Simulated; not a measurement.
# HfRb2F6, r2SCAN: a self-consistent calculation at fixed positions

Program: an electronic-structure code (development build), plane waves with its own PAW datasets. The cell is a known structure type with other elements put in, then strained and with its atoms displaced. It was generated, and needn't be a real material.

## Input

Lengths are in Å, energies in eV and positions fractional. Keys for the starting density, mixing and convergence are left out.

```yaml
crystal:
  lattice:
    - [3.138095, 5.579494, 0.043632]
    - [-3.154479, 5.588953, -0.011821]
    - [0.043391, 0.014371, 4.903515]
  atoms:
    - { symbol: Hf, position: [0.001959, 0.01726, 0.016373] }
    - { symbol: Rb, position: [0.306331, 0.352748, 0.711054] }
    - { symbol: Rb, position: [0.646394, 0.634962, 0.278913] }
    - { symbol: F, position: [0.165653, 0.680323, 0.20503] }
    - { symbol: F, position: [0.142974, 0.157078, 0.183852] }
    - { symbol: F, position: [0.693463, 0.118395, 0.226641] }
    - { symbol: F, position: [0.81129, 0.336287, 0.747738] }
    - { symbol: F, position: [0.330185, 0.813341, 0.836814] }
    - { symbol: F, position: [0.812725, 0.804835, 0.771227] }
kpoints:
  mp_grid: { grid: [4, 4, 4], shift: [0.0, 0.0, 0.0] }
magnetization:
  spin_polarized: false
scf:
  occupations: { method: gaussian, width: 0.2522 }
  lower_state_search: "off"
hamiltonian:
  pseudopotentials: { kind: paw }
  xc: r2scan
basis:
  ecutwfc: 500
```

## Result

- Free energy: -27161.1959 eV per cell, -3017.9107 eV per atom (its zero depends on the PAW datasets)
- Energy extrapolated to zero smearing: -27161.1959 eV per cell
- Valence electrons: 86
- k-points at the start of the run: 36
- Spin: not polarised

Electrons near each atom are the smooth valence density's integral over a sphere (radii in Å: Hf 1.40, Rb 1.40, F 0.96). The spheres may overlap, only waves up to 11 Å⁻¹ are summed, and the values aren't ionic charges.

| Atom | Electrons |
|---|---|
| Hf 1 | 24.54 |
| Rb 2 | 7.44 |
| Rb 3 | 7.45 |
| F 4 | 6.74 |
| F 5 | 6.88 |
| F 6 | 6.74 |
| F 7 | 6.70 |
| F 8 | 6.76 |
| F 9 | 6.67 |

Long-wave Fourier components of the smooth valence density, as its integral over the cell times exp(-iG·r), in electrons:

| h k l | d, Å | Re | Im |
|---|---|---|---|
| 1 1 0 | 5.584 | 24.4 | -4.23 |
| 0 1 0 | 5.489 | 20.5 | 0.17 |
| 1 0 0 | 5.475 | 22.7 | 0.76 |
| 0 0 1 | 4.903 | 28.2 | -2.21 |
| 1 1 1 | 3.695 | 22.2 | -9.72 |
| 1 0 1 | 3.686 | 19.4 | -7.26 |
| 0 1 -1 | 3.680 | 24.2 | 6.54 |
| 1 1 -1 | 3.674 | 21.3 | 0.83 |
| 0 1 1 | 3.634 | 22.1 | -4.75 |
| 1 0 -1 | 3.620 | 22.5 | -1.62 |
| 1 2 0 | 3.208 | 14.7 | -2.05 |
| 2 1 0 | 3.200 | 15.6 | -3.59 |
| 1 -1 0 | 3.146 | 15.7 | 4.64 |
| 2 2 0 | 2.792 | -1.27 | -9.79 |

This state isn't known to be the ground state.
